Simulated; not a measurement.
# Ba2Sb2Li2, PBE: a self-consistent calculation at fixed positions

Program: an electronic-structure code (development build), plane waves with its own PAW datasets. The cell is disordered. It was generated, and needn't be a real material.

## Input

Lengths are in Å, energies in eV and positions fractional. Keys for the starting density, mixing and convergence are left out.

```yaml
crystal:
  lattice:
    - [5.121986, 0.395235, 0.13381]
    - [0.626538, 7.056902, 0.261688]
    - [-0.283645, -0.754284, 5.538347]
  atoms:
    - { symbol: Ba, position: [0.950606, 0.768393, 0.418879] }
    - { symbol: Ba, position: [0.578072, 0.381265, 0.157141] }
    - { symbol: Sb, position: [0.906049, 0.241175, 0.656569] }
    - { symbol: Sb, position: [0.384147, 0.058518, 0.445215] }
    - { symbol: Li, position: [0.536575, 0.948111, 0.920682] }
    - { symbol: Li, position: [0.490733, 0.600481, 0.688773] }
kpoints:
  mp_grid: { grid: [4, 3, 3], shift: [0.5, 0.5, 0.0] }
magnetization:
  spin_polarized: false
scf:
  occupations: { method: fermi_dirac }
  lower_state_search: "off"
hamiltonian:
  pseudopotentials: { kind: paw }
  xc: pbe
basis:
  ecutwfc: 420
```

## Result

- Free energy: -25278.3020 eV per cell, -4213.0503 eV per atom (its zero depends on the PAW datasets)
- Energy extrapolated to zero smearing: -25278.2325 eV per cell
- Valence electrons: 56
- k-points at the start of the run: 18
- Spin: not polarised

Electrons near each atom are the smooth valence density's integral over a sphere (radii in Å: Ba 1.40, Sb 1.40, Li 1.40). The spheres may overlap, only waves up to 11 Å⁻¹ are summed, and the values aren't ionic charges.

| Atom | Electrons |
|---|---|
| Ba 1 | 7.42 |
| Ba 2 | 7.43 |
| Sb 3 | 13.12 |
| Sb 4 | 13.17 |
| Li 5 | 2.51 |
| Li 6 | 2.56 |

Long-wave Fourier components of the smooth valence density, as the integral over the cell of the density times exp(-iG·r), in electrons:

| h k l | d, Å | Re | Im |
|---|---|---|---|
| 0 1 0 | 6.958 | 8.79 | -13.3 |
| 0 0 1 | 5.566 | -19.9 | 0.56 |
| 1 0 0 | 5.067 | -3.24 | 4.16 |
| 0 1 -1 | 4.570 | -17.3 | 3.82 |
| 1 1 0 | 4.456 | 0.34 | -7.69 |
| 0 1 1 | 4.153 | -4.47 | 2.66 |
| 1 -1 0 | 3.811 | -6.86 | -6.93 |
| 1 0 -1 | 3.782 | 0.10 | -4.77 |
| 1 0 1 | 3.713 | -9.33 | 12.1 |
| 1 1 -1 | 3.621 | -3.41 | -0.83 |
| 0 2 0 | 3.479 | -4.36 | -3.06 |
| 1 1 1 | 3.352 | 15.0 | 10.2 |
| 1 -1 1 | 3.204 | -11.7 | 1.06 |
| 1 2 0 | 3.115 | -23.9 | -8.29 |

This state isn't known to be the ground state.
